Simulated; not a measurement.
# KF3Co, HSE06: a self-consistent calculation at fixed positions

Program: an electronic-structure code (development build), plane waves with its own PAW datasets. The cell is strained, with displaced atoms. It was generated, and needn't be a real material.

## Input

Lengths are in Å, energies in eV and positions fractional. Keys for the starting density, mixing and convergence are left out.

```yaml
crystal:
  lattice:
    - [4.047103, 0.006734, -0.008496]
    - [0.006734, 4.036073, 0.019544]
    - [-0.008496, 0.019544, 4.038396]
  atoms:
    - { symbol: K, position: [0.969623, 0.001979, 0.994462] }
    - { symbol: F, position: [0.021039, 0.448372, 0.524251] }
    - { symbol: F, position: [0.505262, 0.008738, 0.49582] }
    - { symbol: F, position: [0.481915, 0.504409, 0.006959] }
    - { symbol: Co, position: [0.514079, 0.489706, 0.518451] }
kpoints:
  mp_grid: { grid: [3, 3, 3], shift: [0, 0, 0] }
magnetization:
  spin_polarized: false
scf:
  occupations: { method: fermi_dirac }
hamiltonian:
  pseudopotentials: { kind: paw }
  xc: hse06
basis:
  ecutwfc: 420
```

## Result

The hybrid ran on the mesh above. Its free energy and density were then corrected to a 5×5×5 mesh, by adding the change that a PBE run showed between the two meshes.

- Free energy: -9089.2613 eV per cell, -1817.8523 eV per atom (its zero depends on the PAW datasets)
- Valence electrons: 47
- k-points at the start of the run: 14
- Spin: not polarised

Electrons near each atom are the smooth valence density's integral over a sphere (radii in Å: K 1.40, F 0.96, Co 1.39). The spheres may overlap, only waves up to 11 Å⁻¹ are summed, and the values aren't ionic charges.

| Atom | Electrons |
|---|---|
| K 1 | 7.85 |
| F 2 | 6.75 |
| F 3 | 6.76 |
| F 4 | 6.75 |
| Co 5 | 16.65 |

Long-wave Fourier components of the smooth valence density, as its integral over the cell times exp(-iG·r), in electrons:

| h k l | d, Å | Re | Im |
|---|---|---|---|
| 1 0 0 | 4.047 | -14.0 | 1.11 |
| 0 0 1 | 4.038 | -13.7 | 2.34 |
| 0 1 0 | 4.036 | -13.6 | -3.15 |
| 0 1 1 | 2.869 | 11.6 | 0.95 |
| 1 0 -1 | 2.865 | 11.6 | -0.19 |
| 1 1 0 | 2.863 | 11.7 | 0.48 |
| 1 -1 0 | 2.853 | 11.9 | 2.12 |
| 1 0 1 | 2.853 | 11.4 | -0.29 |
| 0 1 -1 | 2.841 | 10.8 | 4.79 |
| 1 -1 -1 | 2.341 | 6.61 | 0.49 |
| 1 1 1 | 2.340 | 6.94 | 2.42 |
| 1 1 -1 | 2.331 | 6.57 | 1.18 |
| 1 -1 1 | 2.319 | 6.29 | 1.80 |
| 2 0 0 | 2.023 | 24.2 | -1.02 |

This state isn't known to be the ground state.
